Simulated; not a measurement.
# O3VGd, HSE06: a self-consistent calculation at fixed positions

Program: an electronic-structure code (development build), plane waves with its own PAW datasets. The cell is a known structure type with other elements put in, at an estimated volume. It was generated, and needn't be a real material.

## Input

Lengths are in Å, energies in eV and positions fractional. Keys for the starting density, mixing and convergence are left out.

```yaml
crystal:
  lattice:
    - [3.884749, 0.0, 0.0]
    - [0.0, 3.884749, 0.0]
    - [0.0, 0.0, 3.884749]
  atoms:
    - { symbol: O, position: [0.5, 0.5, 0.0], spin: 0.0 }
    - { symbol: O, position: [0.0, 0.5, 0.5], spin: 0.0 }
    - { symbol: O, position: [0.5, 0.0, 0.5], spin: 0.0 }
    - { symbol: V, position: [0.5, 0.5, 0.5], spin: 2.0 }
    - { symbol: Gd, position: [0.0, 0.0, 0.0], spin: 7.0 }
kpoints:
  mp_grid: { grid: [3, 3, 3], shift: [0, 0, 0] }
magnetization:
  spin_polarized: true
scf:
  occupations: { method: fermi_dirac, width: 0.1132 }
hamiltonian:
  pseudopotentials: { kind: paw }
  xc: hse06
basis:
  ecutwfc: 420
```

## Result

The hybrid ran on the mesh above. Its free energy and density were then corrected to a 5×5×5 mesh, by adding the change that a PBE run showed between the two meshes.

- Free energy: -13954.7005 eV per cell, -2790.9401 eV per atom (its zero depends on the PAW datasets)
- Valence electrons: 49
- Spin: collinear
- Total spin moment of the cell: about 8.9 μB

Electrons near each atom are the smooth valence density's integral over a sphere (radii in Å: O 0.95, V 1.40, Gd 1.40). The spheres may overlap, only waves up to 11 Å⁻¹ are summed, and the values aren't ionic charges. The spin moments are the program's own, from other spheres that don't overlap.

| Atom | Electrons | Spin moment, μB |
|---|---|---|
| O 1 | 5.78 | 0.01 |
| O 2 | 5.78 | 0.01 |
| O 3 | 5.78 | 0.01 |
| V 4 | 13.41 | 1.46 |
| Gd 5 | 15.35 | 7.00 |

Long-wave Fourier components of the smooth valence density, as the integral over the cell of the density times exp(-iG·r), in electrons:

| h k l | d, Å | Re | Im |
|---|---|---|---|
| 0 0 1 | 3.885 | -2.43 | 0.00 |
| 0 1 0 | 3.885 | -2.43 | 0.00 |
| 1 0 0 | 3.885 | -2.43 | 0.00 |
| 0 1 1 | 2.747 | 13.1 | 0.00 |
| 0 1 -1 | 2.747 | 12.9 | 0.00 |
| 1 0 1 | 2.747 | 12.9 | 0.00 |
| 1 0 -1 | 2.747 | 13.1 | 0.00 |
| 1 1 0 | 2.747 | 12.9 | 0.00 |
| 1 -1 0 | 2.747 | 13.1 | 0.00 |
| 1 1 1 | 2.243 | 11.8 | 0.00 |
| 1 1 -1 | 2.243 | 11.8 | 0.00 |
| 1 -1 1 | 2.243 | 11.8 | 0.00 |
| 1 -1 -1 | 2.243 | 11.7 | 0.00 |
| 0 0 2 | 1.942 | 20.5 | 0.00 |

This state isn't known to be the ground state. The atoms' spin moments are those before the correction to the finer mesh. A hybrid can settle in a wrong state on a partly filled d or f shell, so these values are doubtful.
